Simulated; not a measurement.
# PLiS4Zn, r2SCAN: a self-consistent calculation at fixed positions

Program: an electronic-structure code (development build), plane waves with its own PAW datasets. The cell matches entry 1531663 of the Crystallography Open Database, at 1.029 times its volume per atom.

## Input

Lengths are in Å, energies in eV and positions fractional. Keys for the starting density, mixing and convergence are left out.

```yaml
crystal:
  lattice:
    - [0.0, 5.79351, 0.0]
    - [5.79351, 0.0, 0.0]
    - [2.896755, 2.896755, -4.500117]
  atoms:
    - { symbol: P, position: [0.75, 0.25, 0.5] }
    - { symbol: Li, position: [0.5, 0.5, 0.0] }
    - { symbol: S, position: [0.412, 0.9223, 0.7304] }
    - { symbol: S, position: [0.0777, 0.1424, 0.2696] }
    - { symbol: S, position: [0.8576, 0.3473, 0.7304] }
    - { symbol: S, position: [0.6527, 0.588, 0.2696] }
    - { symbol: Zn, position: [0.0, 0.0, 0.0] }
kpoints:
  mp_grid: { grid: [4, 4, 4], shift: [0.0, 0.0, 0.5] }
magnetization:
  spin_polarized: false
scf:
  occupations: { method: fermi_dirac, width: 0.0219 }
  lower_state_search: "off"
hamiltonian:
  pseudopotentials: { kind: paw }
  xc: r2scan
basis:
  ecutwfc: 500
```

## Result

- Free energy: -7918.7588 eV per cell, -1131.2513 eV per atom (its zero depends on the PAW datasets)
- Energy extrapolated to zero smearing: -7918.7588 eV per cell
- Valence electrons: 44
- k-points at the start of the run: 12
- Spin: not polarised

Electrons near each atom are the smooth valence density's integral over a sphere (radii in Å: P 1.39, Li 1.40, S 1.32, Zn 1.40). The spheres may overlap, only waves up to 11 Å⁻¹ are summed, and the values aren't ionic charges.

| Atom | Electrons |
|---|---|
| P 1 | 5.46 |
| Li 2 | 2.84 |
| S 3 | 5.48 |
| S 4 | 5.48 |
| S 5 | 5.48 |
| S 6 | 5.48 |
| Zn 7 | 11.35 |

Long-wave Fourier components of the smooth valence density, as its integral over the cell times exp(-iG·r), in electrons:

| h k l | d, Å | Re | Im |
|---|---|---|---|
| 0 1 0 | 4.872 | 8.21 | -5.81 |
| 0 1 1 | 4.872 | 8.21 | 5.81 |
| 1 0 0 | 4.872 | 8.21 | 5.81 |
| 1 0 1 | 4.872 | 8.21 | -5.81 |
| 0 0 1 | 4.500 | 7.07 | 0.00 |
| 1 1 1 | 4.097 | 8.51 | 0.00 |
| 1 -1 0 | 4.097 | 8.51 | 0.00 |
| 1 1 0 | 3.029 | 12.0 | -10.1 |
| 1 1 2 | 3.029 | 12.0 | 10.1 |
| 1 -1 1 | 3.029 | 12.0 | -10.1 |
| 1 -1 -1 | 3.029 | 12.0 | 10.1 |
| 0 2 1 | 2.897 | 2.54 | 0.00 |
| 2 0 1 | 2.897 | 2.54 | 0.00 |
| 0 1 2 | 2.664 | 5.88 | -0.04 |

This state isn't known to be the ground state.
